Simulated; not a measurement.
# Ta3N3, PBE: a self-consistent calculation at fixed positions

Program: an electronic-structure code (development build), plane waves with its own PAW datasets. The cell is strained, with displaced atoms. It was generated, and needn't be a real material.

## Input

Lengths are in Å, energies in eV and positions fractional. Keys for the starting density, mixing and convergence are left out.

```yaml
crystal:
  lattice:
    - [5.188594, 0.01249, -0.041276]
    - [-2.583481, 4.468554, 0.02015]
    - [-0.023124, -0.000315, 2.927416]
  atoms:
    - { symbol: Ta, position: [0.319197, 0.636399, 0.439283] }
    - { symbol: Ta, position: [0.689042, 0.313372, 0.433349] }
    - { symbol: Ta, position: [0.020247, 0.013068, 0.990386] }
    - { symbol: "N", position: [0.388083, 0.99343, 0.022369] }
    - { symbol: "N", position: [0.587241, 0.593769, 0.042391] }
    - { symbol: "N", position: [0.008192, 0.43745, 0.025562] }
kpoints:
  mp_grid: { grid: [4, 4, 6], shift: [0.5, 0.5, 0.0] }
magnetization:
  spin_polarized: false
scf:
  occupations: { method: fermi_dirac }
  lower_state_search: "off"
hamiltonian:
  pseudopotentials: { kind: paw }
  xc: pbe
basis:
  ecutwfc: 420
```

## Result

- Free energy: -30952.6279 eV per cell, -5158.7713 eV per atom (its zero depends on the PAW datasets)
- Energy extrapolated to zero smearing: -30952.6075 eV per cell
- Valence electrons: 54
- k-points at the start of the run: 48
- Spin: not polarised

Electrons near each atom are the smooth valence density's integral over a sphere (radii in Å: Ta 1.40, N 1.02). The spheres may overlap, only waves up to 11 Å⁻¹ are summed, and the values aren't ionic charges.

| Atom | Electrons |
|---|---|
| Ta 1 | 12.16 |
| Ta 2 | 11.93 |
| Ta 3 | 11.47 |
| N 4 | 5.20 |
| N 5 | 5.12 |
| N 6 | 5.41 |

Long-wave Fourier components of the smooth valence density, as its integral over the cell times exp(-iG·r), in electrons:

| h k l | d, Å | Re | Im |
|---|---|---|---|
| 1 0 0 | 4.498 | -0.72 | -1.75 |
| 1 -1 0 | 4.479 | -3.95 | 0.92 |
| 0 1 0 | 4.475 | -3.52 | -1.40 |
| 0 0 1 | 2.927 | 4.26 | -6.61 |
| 2 -1 0 | 2.594 | 11.1 | 2.67 |
| 1 1 0 | 2.591 | 12.2 | -5.49 |
| 1 -2 0 | 2.581 | 12.8 | -9.11 |
| 1 0 -1 | 2.469 | 6.50 | -3.56 |
| 1 -1 -1 | 2.466 | 7.75 | -4.23 |
| 0 1 -1 | 2.450 | 7.78 | -2.11 |
| 0 1 1 | 2.449 | 7.36 | 3.84 |
| 1 0 1 | 2.438 | 7.05 | 1.12 |
| 1 -1 1 | 2.435 | 8.16 | 0.81 |
| 2 0 0 | 2.249 | 2.38 | -0.81 |

This state isn't known to be the ground state.
